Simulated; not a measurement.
# Na2La2As2, a composed functional: a self-consistent calculation at fixed positions

Program: an electronic-structure code (development build), plane waves with its own PAW datasets. The cell is a known structure type with other elements put in, at an estimated volume. It was generated, and needn't be a real material.

## Input

Lengths are in Å, energies in eV and positions fractional. Keys for the starting density, mixing and convergence are left out.

```yaml
crystal:
  lattice:
    - [4.358393, 0.0, 0.0]
    - [-2.179197, 3.774483, 0.0]
    - [0.0, 0.0, 10.209137]
  atoms:
    - { symbol: Na, position: [0.0, 0.0, 0.0] }
    - { symbol: Na, position: [0.0, 0.0, 0.5] }
    - { symbol: La, position: [0.3333, 0.6667, 0.75] }
    - { symbol: La, position: [0.6666, 0.3333, 0.25] }
    - { symbol: As, position: [0.3333, 0.6667, 0.25] }
    - { symbol: As, position: [0.6666, 0.3333, 0.75] }
kpoints:
  mp_grid: { grid: [3, 3, 1], shift: [0, 0, 0] }
magnetization:
  spin_polarized: false
scf:
  occupations: { method: fermi_dirac, width: 0.1284 }
hamiltonian:
  pseudopotentials: { kind: paw }
  xc:
    exchange: pbe
    correlation: pbe
    exx: { coeff: 0.297, omega: 0.311 }
basis:
  ecutwfc: 420
```

## Result

The hybrid ran on the mesh above. Its free energy and density were then corrected to a 5×5×2 mesh, by adding the change that a PBE run showed between the two meshes.

- Free energy: -25198.3232 eV per cell, -4199.7205 eV per atom (its zero depends on the PAW datasets)
- Valence electrons: 70
- k-points at the start of the run: 4
- Spin: not polarised

Electrons near each atom are the smooth valence density's integral over a sphere (radii in Å: Na 1.40, La 1.40, As 1.40). The spheres may overlap, only waves up to 11 Å⁻¹ are summed, and the values aren't ionic charges.

| Atom | Electrons |
|---|---|
| Na 1 | 8.26 |
| Na 2 | 8.26 |
| La 3 | 8.60 |
| La 4 | 8.60 |
| As 5 | 14.63 |
| As 6 | 14.63 |

Long-wave Fourier components of the smooth valence density, as its integral over the cell times exp(-iG·r), in electrons:

| h k l | d, Å | Re | Im |
|---|---|---|---|
| 0 0 2 | 5.105 | -25.4 | 0.00 |
| 0 1 0 | 3.775 | -2.69 | 0.00 |
| 1 0 0 | 3.775 | -2.70 | -0.01 |
| 1 -1 0 | 3.775 | -2.70 | -0.01 |
| 0 1 1 | 3.540 | 10.6 | 0.00 |
| 0 1 -1 | 3.540 | -10.6 | 0.00 |
| 1 -1 1 | 3.540 | 10.6 | 0.00 |
| 1 -1 -1 | 3.540 | -10.6 | 0.00 |
| 1 0 1 | 3.540 | -10.6 | 0.00 |
| 1 0 -1 | 3.540 | 10.6 | 0.00 |
| 0 1 2 | 3.035 | 27.6 | 0.00 |
| 0 1 -2 | 3.035 | 27.6 | 0.00 |
| 1 0 2 | 3.035 | 27.6 | 0.00 |
| 1 0 -2 | 3.035 | 27.6 | 0.00 |

This state isn't known to be the ground state.
